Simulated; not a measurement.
# O6Sr2CuTe, r2SCAN: a self-consistent calculation at fixed positions

Program: an electronic-structure code (development build), plane waves with its own PAW datasets. The cell is a slab in vacuum. It was generated, and needn't be a real material.

## Input

Lengths are in Å, energies in eV and positions fractional. Keys for the starting density, mixing and convergence are left out.

```yaml
crystal:
  lattice:
    - [5.310128, 0.0, 0.0]
    - [-2.534017, -5.026208, 0.0]
    - [0.0, 0.0, 20.30616225]
  atoms:
    - { symbol: O, position: [0.975197, 0.008068, 0.53493644] }
    - { symbol: O, position: [0.264571, 0.304697, 0.43504845] }
    - { symbol: O, position: [0.765373, 0.300201, 0.41859214] }
    - { symbol: O, position: [0.520294, 0.069314, 0.52335379] }
    - { symbol: O, position: [0.677921, 0.795267, 0.4187528] }
    - { symbol: O, position: [0.088029, 0.570151, 0.5436426] }
    - { symbol: Sr, position: [0.191181, 0.785362, 0.42749018] }
    - { symbol: Sr, position: [0.53237, 0.516887, 0.539281] }
    - { symbol: Cu, position: [0.849516, 0.175715, 0.48320592], spin: 3.3 }
    - { symbol: Te, position: [0.191039, 0.88521, 0.58140786] }
kpoints:
  mp_grid: { grid: [4, 4, 1], shift: [0.5, 0.0, 0.0] }
magnetization:
  spin_polarized: true
scf:
  occupations: { method: fermi_dirac }
  lower_state_search: "off"
hamiltonian:
  pseudopotentials: { kind: paw }
  xc: r2scan
efield:
  axis: 3
  dipole_correction: true
basis:
  ecutwfc: 500
```

## Result

- Free energy: -24142.3563 eV per cell, -2414.2356 eV per atom (its zero depends on the PAW datasets)
- Valence electrons: 91
- Spin: collinear
- Total spin moment of the cell: about 2.9 μB

Electrons near each atom are the smooth valence density's integral over a sphere (radii in Å: O 0.95, Sr 1.40, Cu 1.40, Te 1.40). The spheres may overlap, only waves up to 11 Å⁻¹ are summed, and the values aren't ionic charges. The spin moments are the program's own, from other spheres that don't overlap.

| Atom | Electrons | Spin moment, μB |
|---|---|---|
| O 1 | 5.88 | 0.03 |
| O 2 | 5.43 | 0.66 |
| O 3 | 5.57 | 0.66 |
| O 4 | 5.80 | 0.02 |
| O 5 | 5.40 | 0.82 |
| O 6 | 5.84 | 0.02 |
| Sr 7 | 8.00 | -0.01 |
| Sr 8 | 8.07 | -0.01 |
| Cu 9 | 20.46 | 0.40 |
| Te 10 | 15.07 | 0.01 |

Long-wave Fourier components of the smooth valence density, as its integral over the cell times exp(-iG·r), in electrons:

| h k l | d, Å | Re | Im |
|---|---|---|---|
| 0 0 1 | 20.306 | -84.1 | -0.76 |
| 0 0 2 | 10.153 | 65.7 | 1.21 |
| 0 0 3 | 6.769 | -41.2 | -0.99 |
| 0 0 4 | 5.077 | 17.0 | -0.15 |
| 0 1 0 | 5.026 | 15.1 | -4.53 |
| 0 1 1 | 4.879 | -19.1 | 8.83 |
| 0 1 -1 | 4.879 | -8.85 | 3.01 |
| 1 0 0 | 4.742 | 12.2 | 0.66 |
| 1 -1 0 | 4.648 | -11.8 | 2.82 |
| 1 0 1 | 4.617 | -4.21 | -0.61 |
| 1 0 -1 | 4.617 | -18.8 | -3.21 |
| 1 -1 1 | 4.531 | 18.3 | -4.07 |
| 1 -1 -1 | 4.531 | 3.70 | -4.34 |
| 0 1 2 | 4.505 | 20.2 | -14.1 |

This state isn't known to be the ground state.
